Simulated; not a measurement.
# Ir4O8, r2SCAN: a self-consistent calculation at fixed positions

Program: an electronic-structure code (development build), plane waves with its own PAW datasets. The cell is strained, with displaced atoms. It was generated, and needn't be a real material.

## Input

Lengths are in Å, energies in eV and positions fractional. Keys for the starting density, mixing and convergence are left out.

```yaml
crystal:
  lattice:
    - [4.552423, -0.018042, 0.024711]
    - [-0.018042, 4.592336, 0.000398]
    - [0.034651, 0.000558, 6.420143]
  atoms:
    - { symbol: Ir, position: [0.003158, 0.008016, 0.043166], spin: 1.0 }
    - { symbol: Ir, position: [0.010102, 0.973109, 0.52734], spin: 1.0 }
    - { symbol: Ir, position: [0.464276, 0.519293, 0.265129], spin: 1.0 }
    - { symbol: Ir, position: [0.496469, 0.487843, 0.730224], spin: 1.0 }
    - { symbol: O, position: [0.325844, 0.313809, 0.984754] }
    - { symbol: O, position: [0.32023, 0.302897, 0.485892] }
    - { symbol: O, position: [0.194326, 0.84002, 0.253628] }
    - { symbol: O, position: [0.167312, 0.79387, 0.753346] }
    - { symbol: O, position: [0.685702, 0.688098, 0.99958] }
    - { symbol: O, position: [0.727707, 0.696429, 0.514221] }
    - { symbol: O, position: [0.785353, 0.181533, 0.26429] }
    - { symbol: O, position: [0.826222, 0.176888, 0.749205] }
kpoints:
  mp_grid: { grid: [4, 4, 3], shift: [0.5, 0.5, 0.5] }
magnetization:
  spin_polarized: true
scf:
  occupations: { method: fermi_dirac }
hamiltonian:
  pseudopotentials: { kind: paw }
  xc: r2scan
basis:
  ecutwfc: 500
```

## Result

- Free energy: -52329.8149 eV per cell, -4360.8179 eV per atom (its zero depends on the PAW datasets)
- Energy extrapolated to zero smearing: -52329.6985 eV per cell
- Valence electrons: 116
- k-points at the start of the run: 24
- Spin: collinear, with every site's spin moment under 0.01 μB

Electrons near each atom are the smooth valence density's integral over a sphere (radii in Å: Ir 1.40, O 0.95). The spheres may overlap, only waves up to 11 Å⁻¹ are summed, and the values aren't ionic charges.

| Atom | Electrons |
|---|---|
| Ir 1 | 16.47 |
| Ir 2 | 16.93 |
| Ir 3 | 16.34 |
| Ir 4 | 16.30 |
| O 5 | 5.69 |
| O 6 | 5.85 |
| O 7 | 5.92 |
| O 8 | 5.78 |
| O 9 | 5.64 |
| O 10 | 5.85 |
| O 11 | 5.72 |
| O 12 | 5.73 |

Long-wave Fourier components of the smooth valence density, as the integral over the cell of the density times exp(-iG·r), in electrons:

| h k l | d, Å | Re | Im |
|---|---|---|---|
| 0 0 1 | 6.420 | -3.99 | -0.86 |
| 0 1 0 | 4.592 | 1.16 | 2.11 |
| 1 0 0 | 4.552 | 0.80 | -3.26 |
| 0 1 1 | 3.735 | 2.36 | -4.53 |
| 0 1 -1 | 3.735 | 0.92 | 0.50 |
| 1 0 1 | 3.732 | -1.80 | 0.60 |
| 1 0 -1 | 3.695 | 3.32 | -0.36 |
| 1 -1 0 | 3.246 | 46.6 | -1.14 |
| 1 1 0 | 3.220 | 45.7 | 4.79 |
| 0 0 2 | 3.210 | -1.81 | -7.38 |
| 1 -1 1 | 2.905 | 1.48 | 3.37 |
| 1 -1 -1 | 2.888 | -4.58 | 2.52 |
| 1 1 1 | 2.888 | -2.74 | -3.89 |
| 1 1 -1 | 2.869 | -0.42 | -1.46 |

This state isn't known to be the ground state.
